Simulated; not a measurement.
# F6CoSnMg, PBE: a self-consistent calculation at fixed positions

Program: an electronic-structure code (development build), plane waves with its own PAW datasets. The cell is a crystal's, with a point defect. It was generated, and needn't be a real material.

## Input

Lengths are in Å, energies in eV and positions fractional. Keys for the starting density, mixing and convergence are left out.

```yaml
crystal:
  lattice:
    - [5.638631, 0.025646, -0.00807]
    - [-2.797105, 4.854403, -0.02584]
    - [-0.022, -3.27556, 4.959262]
  atoms:
    - { symbol: F, position: [0.434492, 0.226253, 0.252577] }
    - { symbol: F, position: [0.027378, 0.435039, 0.221698] }
    - { symbol: F, position: [0.811574, 0.8403, 0.262978] }
    - { symbol: F, position: [0.580774, 0.772234, 0.743572] }
    - { symbol: F, position: [0.002421, 0.574055, 0.754504] }
    - { symbol: F, position: [0.215188, 0.169314, 0.753485] }
    - { symbol: Co, position: [0.51082, 0.002054, 0.491596] }
    - { symbol: Sn, position: [0.994641, 0.009253, 0.997636] }
    - { symbol: Mg, position: [0.380062, 0.636976, 0.975508] }
kpoints:
  mp_grid: { grid: [4, 5, 4], shift: [0.5, 0.5, 0.0] }
magnetization:
  spin_polarized: false
scf:
  occupations: { method: fermi_dirac }
  lower_state_search: "off"
hamiltonian:
  pseudopotentials: { kind: paw }
  xc: pbe
basis:
  ecutwfc: 420
```

## Result

- Free energy: -17923.7846 eV per cell, -1991.5316 eV per atom (its zero depends on the PAW datasets)
- Energy extrapolated to zero smearing: -17923.6050 eV per cell
- Valence electrons: 83
- k-points at the start of the run: 40
- Spin: not polarised

Electrons near each atom are the smooth valence density's integral over a sphere (radii in Å: F 0.96, Co 1.39, Sn 1.40, Mg 1.40). The spheres may overlap, only waves up to 11 Å⁻¹ are summed, and the values aren't ionic charges.

| Atom | Electrons |
|---|---|
| F 1 | 6.61 |
| F 2 | 6.67 |
| F 3 | 6.63 |
| F 4 | 6.70 |
| F 5 | 6.66 |
| F 6 | 6.71 |
| Co 7 | 15.77 |
| Sn 8 | 12.28 |
| Mg 9 | 9.26 |

Long-wave Fourier components of the smooth valence density, as its integral over the cell times exp(-iG·r), in electrons:

| h k l | d, Å | Re | Im |
|---|---|---|---|
| 0 0 1 | 4.939 | 4.75 | 0.59 |
| 0 1 -1 | 4.641 | -2.81 | 6.40 |
| 1 0 0 | 4.639 | -5.02 | -5.18 |
| 1 -1 0 | 4.613 | 0.72 | 9.69 |
| 1 0 -1 | 4.102 | 13.4 | -6.38 |
| 1 -1 1 | 4.071 | 17.9 | 8.96 |
| 0 1 0 | 4.045 | 15.6 | 5.35 |
| 0 1 -2 | 2.965 | 20.8 | 1.97 |
| 1 0 1 | 2.942 | 21.9 | -6.40 |
| 1 -1 -1 | 2.941 | 22.1 | 6.36 |
| 1 1 -1 | 2.823 | 12.9 | -3.25 |
| 2 -1 0 | 2.819 | 9.38 | -3.36 |
| 1 -2 1 | 2.801 | 11.6 | -1.81 |
| 1 0 -2 | 2.545 | -13.2 | 0.93 |

This state isn't known to be the ground state.
